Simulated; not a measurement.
# SeO2Gd2, a composed functional: a self-consistent calculation at fixed positions

Program: an electronic-structure code (development build), plane waves with its own PAW datasets. The cell matches entry 2310835 of the Crystallography Open Database, at 0.987 times its volume per atom.

## Input

Lengths are in Å, energies in eV and positions fractional. Keys for the starting density, mixing and convergence are left out.

```yaml
crystal:
  lattice:
    - [3.856516, 0.0, 0.0]
    - [-1.928258, 3.339844, 0.0]
    - [0.0, 0.0, 6.824828]
  atoms:
    - { symbol: Se, position: [0.0, 0.0, 0.0], spin: 0.0 }
    - { symbol: O, position: [0.3333, 0.6667, 0.62], spin: 0.0 }
    - { symbol: O, position: [0.6667, 0.3333, 0.38], spin: 0.0 }
    - { symbol: Gd, position: [0.3333, 0.6667, 0.29], spin: 7.0 }
    - { symbol: Gd, position: [0.6667, 0.3333, 0.71], spin: -7.0 }
kpoints:
  mp_grid: { grid: [3, 3, 2], shift: [0, 0, 0] }
magnetization:
  spin_polarized: true
scf:
  occupations: { method: fermi_dirac }
hamiltonian:
  pseudopotentials: { kind: paw }
  xc:
    exchange: pbe
    correlation: pbe
    exx: { coeff: 0.143, omega: 0.186 }
basis:
  ecutwfc: 420
```

## Result

The hybrid ran on the mesh above. Its free energy and density were then corrected to a 5×5×3 mesh, by adding the change that a PBE run showed between the two meshes.

- Free energy: -25282.5692 eV per cell, -5056.5138 eV per atom (its zero depends on the PAW datasets)
- Valence electrons: 64
- k-points at the start of the run: 8
- Spin: collinear
- Total spin moment of the cell: about 0.0 μB

Electrons near each atom are the smooth valence density's integral over a sphere (radii in Å: Se 1.40, O 0.95, Gd 1.40). The spheres may overlap, only waves up to 11 Å⁻¹ are summed, and the values aren't ionic charges. The spin moments are the program's own, from other spheres that don't overlap.

| Atom | Electrons | Spin moment, μB |
|---|---|---|
| Se 1 | 15.25 | 0.00 |
| O 2 | 5.75 | 0.01 |
| O 3 | 5.75 | -0.01 |
| Gd 4 | 15.79 | 6.83 |
| Gd 5 | 15.79 | -6.83 |

Long-wave Fourier components of the smooth valence density, as its integral over the cell times exp(-iG·r), in electrons:

| h k l | d, Å | Re | Im |
|---|---|---|---|
| 0 0 1 | 6.825 | -1.37 | 0.00 |
| 0 0 2 | 3.412 | -7.66 | 0.00 |
| 0 1 0 | 3.340 | -4.58 | 0.00 |
| 1 0 0 | 3.340 | -4.58 | 0.00 |
| 1 -1 0 | 3.340 | -4.59 | 0.00 |
| 0 1 1 | 3.000 | 29.0 | 0.00 |
| 0 1 -1 | 3.000 | 4.92 | 0.00 |
| 1 0 1 | 3.000 | 4.92 | 0.00 |
| 1 0 -1 | 3.000 | 29.0 | 0.00 |
| 1 -1 1 | 3.000 | 29.0 | 0.00 |
| 1 -1 -1 | 3.000 | 4.93 | 0.00 |
| 0 1 2 | 2.387 | 15.8 | 0.00 |
| 0 1 -2 | 2.387 | 16.6 | 0.00 |
| 1 0 2 | 2.387 | 16.6 | 0.00 |

This state isn't known to be the ground state.
